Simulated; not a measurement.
# I6Cs2Ge2, a composed functional: a self-consistent calculation at fixed positions

Program: an electronic-structure code (development build), plane waves with its own PAW datasets. The cell is strained, with displaced atoms. It was generated, and needn't be a real material.

## Input

Lengths are in Å, energies in eV and positions fractional. Keys for the starting density, mixing and convergence are left out.

```yaml
crystal:
  lattice:
    - [3.784665, 7.285569, -0.149714]
    - [-3.948617, 2.450029, 3.653526]
    - [3.727216, -2.541659, 7.107936]
  atoms:
    - { symbol: I, position: [0.993533, 0.981557, 0.509857] }
    - { symbol: I, position: [0.488582, 0.029429, 0.009809] }
    - { symbol: I, position: [0.250024, 0.510815, 0.25595] }
    - { symbol: I, position: [0.749287, 0.508654, 0.753513] }
    - { symbol: I, position: [0.25064, 0.512758, 0.74086] }
    - { symbol: I, position: [0.746291, 0.511312, 0.237245] }
    - { symbol: Cs, position: [0.005405, 0.00587, 0.021318] }
    - { symbol: Cs, position: [0.497329, 0.024336, 0.514378] }
    - { symbol: Ge, position: [0.016015, 0.549828, 0.533809] }
    - { symbol: Ge, position: [0.50535, 0.518187, 0.047931] }
kpoints:
  mp_grid: { grid: [3, 3, 2], shift: [0.5, 0.0, 0.5] }
magnetization:
  spin_polarized: false
scf:
  occupations: { method: fermi_dirac }
  lower_state_search: "off"
hamiltonian:
  pseudopotentials: { kind: paw }
  xc: { exchange: rpw86, correlation: pbe }
basis:
  ecutwfc: 420
```

## Result

- Free energy: -65505.1457 eV per cell, -6550.5146 eV per atom (its zero depends on the PAW datasets)
- Energy extrapolated to zero smearing: -65505.1456 eV per cell
- Valence electrons: 148
- k-points at the start of the run: 9
- Spin: not polarised

Electrons near each atom are the smooth valence density's integral over a sphere (radii in Å: I 1.40, Cs 1.40, Ge 1.40). The spheres may overlap, only waves up to 11 Å⁻¹ are summed, and the values aren't ionic charges.

| Atom | Electrons |
|---|---|
| I 1 | 15.15 |
| I 2 | 15.08 |
| I 3 | 15.11 |
| I 4 | 15.08 |
| I 5 | 15.18 |
| I 6 | 15.19 |
| Cs 7 | 6.65 |
| Cs 8 | 6.66 |
| Ge 9 | 12.82 |
| Ge 10 | 12.74 |

Long-wave Fourier components of the smooth valence density, as its integral over the cell times exp(-iG·r), in electrons:

| h k l | d, Å | Re | Im |
|---|---|---|---|
| 0 0 1 | 8.346 | -0.20 | -1.37 |
| 1 0 0 | 8.172 | -0.56 | -1.72 |
| 1 0 -1 | 6.103 | -40.5 | -4.10 |
| 0 1 0 | 5.871 | -40.6 | 6.95 |
| 1 0 1 | 5.607 | -39.7 | 9.42 |
| 0 1 1 | 5.059 | -0.89 | -4.95 |
| 1 1 0 | 4.903 | 1.52 | 6.95 |
| 1 -1 0 | 4.644 | 0.77 | -6.79 |
| 0 1 -1 | 4.580 | 0.13 | -6.34 |
| 1 -1 -1 | 4.306 | 5.32 | 4.97 |
| 1 1 1 | 4.298 | 3.40 | -15.0 |
| 0 0 2 | 4.173 | 3.44 | -18.2 |
| 1 1 -1 | 4.160 | 6.16 | -5.19 |
| 2 0 0 | 4.086 | 5.93 | -0.87 |

This state isn't known to be the ground state.
